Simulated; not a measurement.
# Ge2O10Li2Ta2, a composed functional: a self-consistent calculation at fixed positions

Program: an electronic-structure code (development build), plane waves with its own PAW datasets. The cell is disordered. It was generated, and needn't be a real material.

## Input

Lengths are in Å, energies in eV and positions fractional. Keys for the starting density, mixing and convergence are left out.

```yaml
crystal:
  lattice:
    - [5.622494, -0.612902, -1.574969]
    - [-1.82202, 5.878211, -0.523187]
    - [-0.179949, -1.250412, 6.970225]
  atoms:
    - { symbol: Ge, position: [0.525556, 0.146773, 0.382355] }
    - { symbol: Ge, position: [0.922844, 0.372102, 0.908626] }
    - { symbol: O, position: [0.047433, 0.057643, 0.350935] }
    - { symbol: O, position: [0.27656, 0.751063, 0.8042] }
    - { symbol: O, position: [0.840851, 0.090267, 0.592422] }
    - { symbol: O, position: [0.027825, 0.246634, 0.180821] }
    - { symbol: O, position: [0.704636, 0.370703, 0.20565] }
    - { symbol: O, position: [0.228272, 0.872165, 0.053861] }
    - { symbol: O, position: [0.933377, 0.004546, 0.823608] }
    - { symbol: O, position: [0.316597, 0.384329, 0.448358] }
    - { symbol: O, position: [0.548194, 0.868447, 0.652174] }
    - { symbol: O, position: [0.021692, 0.472028, 0.559299] }
    - { symbol: Li, position: [0.594837, 0.673581, 0.359462] }
    - { symbol: Li, position: [0.127012, 0.698056, 0.327193] }
    - { symbol: Ta, position: [0.710284, 0.738859, 0.989417] }
    - { symbol: Ta, position: [0.329709, 0.151286, 0.730288] }
kpoints:
  mp_grid: { grid: [4, 4, 3], shift: [0.5, 0.5, 0.5] }
magnetization:
  spin_polarized: false
scf:
  occupations: { method: fermi_dirac }
  lower_state_search: "off"
hamiltonian:
  pseudopotentials: { kind: paw }
  xc: { exchange: { b88: 0.7, rpw86: 0.3 }, correlation: pbesol }
basis:
  ecutwfc: 420
```

## Result

- Free energy: -34716.1968 eV per cell, -2169.7623 eV per atom (its zero depends on the PAW datasets)
- Energy extrapolated to zero smearing: -34716.0056 eV per cell
- Valence electrons: 120
- k-points at the start of the run: 24
- Spin: not polarised

Electrons near each atom are the smooth valence density's integral over a sphere (radii in Å: Ge 1.40, O 0.95, Li 1.40, Ta 1.40). The spheres may overlap, only waves up to 11 Å⁻¹ are summed, and the values aren't ionic charges.

| Atom | Electrons |
|---|---|
| Ge 1 | 12.57 |
| Ge 2 | 12.57 |
| O 3 | 5.40 |
| O 4 | 5.30 |
| O 5 | 5.42 |
| O 6 | 5.35 |
| O 7 | 5.38 |
| O 8 | 5.38 |
| O 9 | 5.43 |
| O 10 | 5.35 |
| O 11 | 5.38 |
| O 12 | 5.28 |
| Li 13 | 2.62 |
| Li 14 | 2.62 |
| Ta 15 | 10.52 |
| Ta 16 | 10.54 |

Long-wave Fourier components of the smooth valence density, as its integral over the cell times exp(-iG·r), in electrons:

| h k l | d, Å | Re | Im |
|---|---|---|---|
| 0 0 1 | 6.311 | -0.39 | 6.80 |
| 0 1 0 | 5.334 | 11.5 | -17.8 |
| 0 1 -1 | 5.149 | -0.43 | 10.1 |
| 1 0 0 | 5.034 | 6.04 | 2.69 |
| 1 0 -1 | 5.018 | 10.4 | 5.71 |
| 1 -1 0 | 4.956 | -8.70 | 2.46 |
| 1 -1 -1 | 3.969 | 9.70 | 1.32 |
| 1 -1 1 | 3.831 | -9.35 | -4.41 |
| 0 1 1 | 3.476 | -13.9 | 16.7 |
| 1 1 -1 | 3.405 | 0.86 | -15.7 |
| 1 0 1 | 3.344 | 16.2 | 11.9 |
| 1 0 -2 | 3.330 | 3.52 | 8.61 |
| 0 1 -2 | 3.324 | -17.5 | 8.82 |
| 0 0 2 | 3.156 | 0.27 | 14.6 |

This state isn't known to be the ground state.
